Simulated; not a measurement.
# Tl4Pb2Hf2S8, r2SCAN: a self-consistent calculation at fixed positions

Program: an electronic-structure code (development build), plane waves with its own PAW datasets. The cell is a known structure type with other elements put in, at an estimated volume, with no exact symmetry. It was generated, and needn't be a real material.

## Input

Lengths are in Å, energies in eV and positions fractional. Keys for the starting density, mixing and convergence are left out.

```yaml
crystal:
  lattice:
    - [0.03302907, 8.38855412, 0.02341765]
    - [7.7289167, -4.16321808, 0.0037087]
    - [2.2044103, -0.00914444, -6.56469876]
  atoms:
    - { symbol: Tl, position: [0.648509, 0.500548, 0.761217] }
    - { symbol: Tl, position: [0.123881, 0.498472, 0.765088] }
    - { symbol: Tl, position: [0.371152, 0.489796, 0.222247] }
    - { symbol: Tl, position: [0.881569, 0.516885, 0.256441] }
    - { symbol: Pb, position: [0.628591, 0.023912, 0.732423] }
    - { symbol: Pb, position: [0.384102, 0.01066, 0.263316] }
    - { symbol: Hf, position: [0.110614, 0.986099, 0.763109] }
    - { symbol: Hf, position: [0.866992, 0.012018, 0.257406] }
    - { symbol: S, position: [0.188221, 0.176506, 0.989566] }
    - { symbol: S, position: [0.008305, 0.793431, 0.522612] }
    - { symbol: S, position: [0.799739, 0.801124, 0.996109] }
    - { symbol: S, position: [0.988702, 0.180692, 0.510308] }
    - { symbol: S, position: [0.464496, 0.233233, 0.529049] }
    - { symbol: S, position: [0.218579, 0.773671, 0.942159] }
    - { symbol: S, position: [0.571536, 0.796617, 0.472829] }
    - { symbol: S, position: [0.781305, 0.213473, 0.033449] }
kpoints:
  mp_grid: { grid: [3, 3, 3], shift: [0.5, 0.5, 0.5] }
magnetization:
  spin_polarized: false
scf:
  occupations: { method: fermi_dirac }
  lower_state_search: "off"
hamiltonian:
  pseudopotentials: { kind: paw }
  xc: r2scan
basis:
  ecutwfc: 500
```

## Result

- Free energy: -108404.7284 eV per cell, -6775.2955 eV per atom (its zero depends on the PAW datasets)
- Energy extrapolated to zero smearing: -108404.7284 eV per cell
- Valence electrons: 180
- k-points at the start of the run: 14
- Spin: not polarised

Electrons near each atom are the smooth valence density's integral over a sphere (radii in Å: Tl 1.40, Pb 1.40, Hf 1.40, S 1.32). The spheres may overlap, only waves up to 11 Å⁻¹ are summed, and the values aren't ionic charges.

| Atom | Electrons |
|---|---|
| Tl 1 | 11.17 |
| Tl 2 | 11.20 |
| Tl 3 | 11.15 |
| Tl 4 | 11.17 |
| Pb 5 | 11.84 |
| Pb 6 | 11.80 |
| Hf 7 | 23.85 |
| Hf 8 | 23.86 |
| S 9 | 5.39 |
| S 10 | 5.34 |
| S 11 | 5.34 |
| S 12 | 5.40 |
| S 13 | 5.27 |
| S 14 | 5.36 |
| S 15 | 5.34 |
| S 16 | 5.40 |

Long-wave Fourier components of the smooth valence density, as its integral over the cell times exp(-iG·r), in electrons:

| h k l | d, Å | Re | Im |
|---|---|---|---|
| 0 1 0 | 7.347 | 38.0 | -1.42 |
| 1 0 0 | 7.314 | 24.9 | 5.10 |
| 1 -1 0 | 7.256 | 18.1 | -1.30 |
| 0 0 1 | 6.569 | 1.61 | 2.40 |
| 0 1 1 | 5.915 | -7.83 | 0.40 |
| 1 -1 -1 | 5.314 | -21.0 | 0.30 |
| 1 0 1 | 5.307 | 22.7 | -0.15 |
| 1 0 -1 | 4.554 | -12.1 | -8.59 |
| 1 -1 1 | 4.521 | 21.7 | -0.82 |
| 0 1 -1 | 4.271 | -0.49 | 0.39 |
| 1 1 0 | 4.247 | 17.3 | 5.89 |
| 1 -2 0 | 4.213 | 9.45 | 2.88 |
| 2 -1 0 | 4.194 | -1.41 | 0.03 |
| 1 1 1 | 4.112 | 18.4 | 3.30 |

This state isn't known to be the ground state.
